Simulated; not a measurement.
# WBi6Cs2, revPBE: a self-consistent calculation at fixed positions

Program: an electronic-structure code (development build), plane waves with its own PAW datasets. The cell is a known structure type with other elements put in, then strained and with its atoms displaced. It was generated, and needn't be a real material.

## Input

Lengths are in Å, energies in eV and positions fractional. Keys for the starting density, mixing and convergence are left out.

```yaml
crystal:
  lattice:
    - [0.036081, 5.521829, 5.419581]
    - [5.436218, 0.036936, 5.418726]
    - [5.393321, 5.478076, 0.079834]
  atoms:
    - { symbol: W, position: [0.973844, 0.050128, 0.009945] }
    - { symbol: Bi, position: [0.753113, 0.274718, 0.22035] }
    - { symbol: Bi, position: [0.252705, 0.765629, 0.246152] }
    - { symbol: Bi, position: [0.281443, 0.792608, 0.75461] }
    - { symbol: Bi, position: [0.670108, 0.256009, 0.831088] }
    - { symbol: Bi, position: [0.233634, 0.221386, 0.764437] }
    - { symbol: Bi, position: [0.797801, 0.745697, 0.257481] }
    - { symbol: Cs, position: [0.216367, 0.251161, 0.281158] }
    - { symbol: Cs, position: [0.730181, 0.788599, 0.725934] }
kpoints:
  mp_grid: { grid: [3, 3, 3], shift: [0.0, 0.5, 0.0] }
magnetization:
  spin_polarized: false
scf:
  occupations: { method: fermi_dirac, width: 0.0167 }
  lower_state_search: "off"
hamiltonian:
  pseudopotentials: { kind: paw }
  xc: revpbe
basis:
  ecutwfc: 420
```

## Result

- Free energy: -96189.0539 eV per cell, -10687.6727 eV per atom (its zero depends on the PAW datasets)
- Energy extrapolated to zero smearing: -96189.0506 eV per cell
- Valence electrons: 122
- k-points at the start of the run: 14
- Spin: not polarised

Electrons near each atom are the smooth valence density's integral over a sphere (radii in Å: W 1.40, Bi 1.40, Cs 1.40). The spheres may overlap, only waves up to 11 Å⁻¹ are summed, and the values aren't ionic charges.

| Atom | Electrons |
|---|---|
| W 1 | 13.08 |
| Bi 2 | 13.08 |
| Bi 3 | 12.80 |
| Bi 4 | 12.84 |
| Bi 5 | 12.85 |
| Bi 6 | 13.11 |
| Bi 7 | 12.87 |
| Cs 8 | 6.74 |
| Cs 9 | 6.75 |

Long-wave Fourier components of the smooth valence density, as its integral over the cell times exp(-iG·r), in electrons:

| h k l | d, Å | Re | Im |
|---|---|---|---|
| 1 1 1 | 6.316 | 23.9 | -4.43 |
| 0 1 0 | 6.259 | 17.0 | -4.02 |
| 1 0 0 | 6.259 | 8.82 | 0.24 |
| 0 0 1 | 6.192 | 19.2 | -2.11 |
| 1 0 1 | 5.481 | 22.2 | -5.29 |
| 0 1 1 | 5.396 | 21.2 | -5.54 |
| 1 1 0 | 5.378 | 21.2 | -5.81 |
| 2 1 1 | 3.868 | -0.56 | -5.58 |
| 1 -1 0 | 3.848 | -1.90 | -4.98 |
| 1 1 2 | 3.843 | 0.27 | 3.77 |
| 1 2 1 | 3.838 | 0.77 | -0.82 |
| 0 1 -1 | 3.811 | -1.55 | -15.4 |
| 1 0 -1 | 3.782 | -5.88 | 15.7 |
| 2 1 2 | 3.312 | 21.9 | -4.92 |

This state isn't known to be the ground state.
